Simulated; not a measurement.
# Ir4B4Ce2, PBE: a self-consistent calculation at fixed positions

Program: an electronic-structure code (development build), plane waves with its own PAW datasets. The cell is strained, with displaced atoms. It was generated, and needn't be a real material.

## Input

Lengths are in Å, energies in eV and positions fractional. Keys for the starting density, mixing and convergence are left out.

```yaml
crystal:
  lattice:
    - [-0.06634, 4.808993, 3.105179]
    - [0.034666, -4.826609, 3.132629]
    - [5.514707, -0.048512, -3.146913]
  atoms:
    - { symbol: Ir, position: [0.743431, 0.446772, 0.973189] }
    - { symbol: Ir, position: [0.023476, 0.762783, 0.50923] }
    - { symbol: Ir, position: [0.266856, 0.485855, 0.032727] }
    - { symbol: Ir, position: [0.99451, 0.233551, 0.491519] }
    - { symbol: B, position: [0.693222, 0.82665, 0.268782] }
    - { symbol: B, position: [0.068584, 0.453916, 0.257281] }
    - { symbol: B, position: [0.288674, 0.187151, 0.730561] }
    - { symbol: B, position: [0.961934, 0.550881, 0.712146] }
    - { symbol: Ce, position: [0.43251, 0.145518, 0.245958] }
    - { symbol: Ce, position: [0.629696, 0.843258, 0.747315] }
kpoints:
  mp_grid: { grid: [4, 4, 4], shift: [0.0, 0.5, 0.5] }
magnetization:
  spin_polarized: false
scf:
  occupations: { method: fermi_dirac }
  lower_state_search: "off"
hamiltonian:
  pseudopotentials: { kind: paw }
  xc: pbe
basis:
  ecutwfc: 420
```

## Result

- Free energy: -61521.3187 eV per cell, -6152.1319 eV per atom (its zero depends on the PAW datasets)
- Energy extrapolated to zero smearing: -61521.0620 eV per cell
- Valence electrons: 104
- k-points at the start of the run: 32
- Spin: not polarised

Electrons near each atom are the smooth valence density's integral over a sphere (radii in Å: Ir 1.40, B 1.15, Ce 1.40). The spheres may overlap, only waves up to 11 Å⁻¹ are summed, and the values aren't ionic charges.

| Atom | Electrons |
|---|---|
| Ir 1 | 16.03 |
| Ir 2 | 16.33 |
| Ir 3 | 16.16 |
| Ir 4 | 16.40 |
| B 5 | 2.96 |
| B 6 | 3.03 |
| B 7 | 3.10 |
| B 8 | 2.96 |
| Ce 9 | 9.31 |
| Ce 10 | 9.25 |

Long-wave Fourier components of the smooth valence density, as its integral over the cell times exp(-iG·r), in electrons:

| h k l | d, Å | Re | Im |
|---|---|---|---|
| 0 0 1 | 5.498 | -1.59 | -0.52 |
| 1 -1 0 | 4.817 | -1.63 | 0.91 |
| 1 0 -1 | 4.754 | -18.3 | -0.93 |
| 0 1 0 | 4.743 | -17.0 | -5.38 |
| 0 1 -1 | 4.732 | -16.8 | -6.08 |
| 1 0 0 | 4.681 | 15.1 | 0.57 |
| 1 -1 -1 | 3.661 | 0.58 | -1.66 |
| 1 -1 1 | 3.586 | -2.60 | 1.77 |
| 1 1 -1 | 3.119 | -5.33 | 0.65 |
| 1 0 -2 | 3.029 | 32.2 | -1.87 |
| 0 1 1 | 3.009 | -27.2 | -4.21 |
| 0 1 -2 | 3.001 | -22.7 | -5.22 |
| 1 0 1 | 2.972 | -28.3 | 2.48 |
| 1 -2 0 | 2.779 | -5.73 | -1.36 |

This state isn't known to be the ground state.
